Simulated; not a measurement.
# K4ZnAs2, PBE: a self-consistent calculation at fixed positions

Program: an electronic-structure code (development build), plane waves with its own PAW datasets. The cell is strained, with displaced atoms. It was generated, and needn't be a real material.

## Input

Lengths are in Å, energies in eV and positions fractional. Keys for the starting density, mixing and convergence are left out.

```yaml
crystal:
  lattice:
    - [5.906661, 0.050042, 0.043428]
    - [2.996263, 5.027207, 0.004372]
    - [3.035247, 1.661255, 9.215198]
  atoms:
    - { symbol: K, position: [0.736616, 0.865378, 0.58205], spin: 0.1429 }
    - { symbol: K, position: [0.208325, 0.243497, 0.376188], spin: 0.1429 }
    - { symbol: K, position: [0.625656, 0.61379, 0.160074], spin: 0.1429 }
    - { symbol: K, position: [0.356192, 0.39338, 0.887525], spin: 0.1429 }
    - { symbol: Zn, position: [0.04884, 0.990616, 0.999536], spin: 0.1429 }
    - { symbol: As, position: [0.946724, 0.903272, 0.255552], spin: 0.1429 }
    - { symbol: As, position: [0.076352, 0.108063, 0.745781], spin: 0.1429 }
kpoints:
  mp_grid: { grid: [4, 4, 2], shift: [0.0, 0.0, 0.5] }
magnetization:
  spin_polarized: true
scf:
  occupations: { method: fermi_dirac, width: 0.0337 }
hamiltonian:
  pseudopotentials: { kind: paw }
  xc: pbe
basis:
  ecutwfc: 420
total_charge: -1.0
```

## Result

- Free energy: -19180.4459 eV per cell, -2740.0637 eV per atom (its zero depends on the PAW datasets)
- Energy extrapolated to zero smearing: -19180.4395 eV per cell
- Valence electrons: 79
- k-points at the start of the run: 16
- Spin: collinear, with every site's spin moment under 0.01 μB

Electrons near each atom are the smooth valence density's integral over a sphere (radii in Å: K 1.40, Zn 1.40, As 1.40). The spheres may overlap, only waves up to 11 Å⁻¹ are summed, and the values aren't ionic charges.

| Atom | Electrons |
|---|---|
| K 1 | 7.86 |
| K 2 | 7.86 |
| K 3 | 7.85 |
| K 4 | 7.84 |
| Zn 5 | 11.34 |
| As 6 | 14.05 |
| As 7 | 13.98 |

Long-wave Fourier components of the smooth valence density, as its integral over the cell times exp(-iG·r), in electrons:

| h k l | d, Å | Re | Im |
|---|---|---|---|
| 0 0 1 | 9.198 | 8.18 | -3.25 |
| 1 1 1 | 5.046 | 28.0 | -4.09 |
| 1 0 0 | 4.951 | 25.6 | -5.15 |
| 0 1 0 | 4.928 | 25.2 | -1.57 |
| 1 1 0 | 4.789 | 11.1 | -1.84 |
| 1 0 1 | 4.765 | 12.3 | -6.70 |
| 0 1 1 | 4.692 | 13.2 | 2.48 |
| 0 0 2 | 4.599 | -13.5 | 1.81 |
| 1 1 2 | 4.132 | -13.4 | 2.70 |
| 0 1 -1 | 4.063 | -14.6 | -2.03 |
| 1 0 -1 | 4.043 | -6.53 | -4.51 |
| 1 0 2 | 3.755 | 7.56 | 1.51 |
| 1 1 -1 | 3.738 | 9.08 | -1.98 |
| 0 1 2 | 3.693 | 10.2 | -2.26 |

This state isn't known to be the ground state.
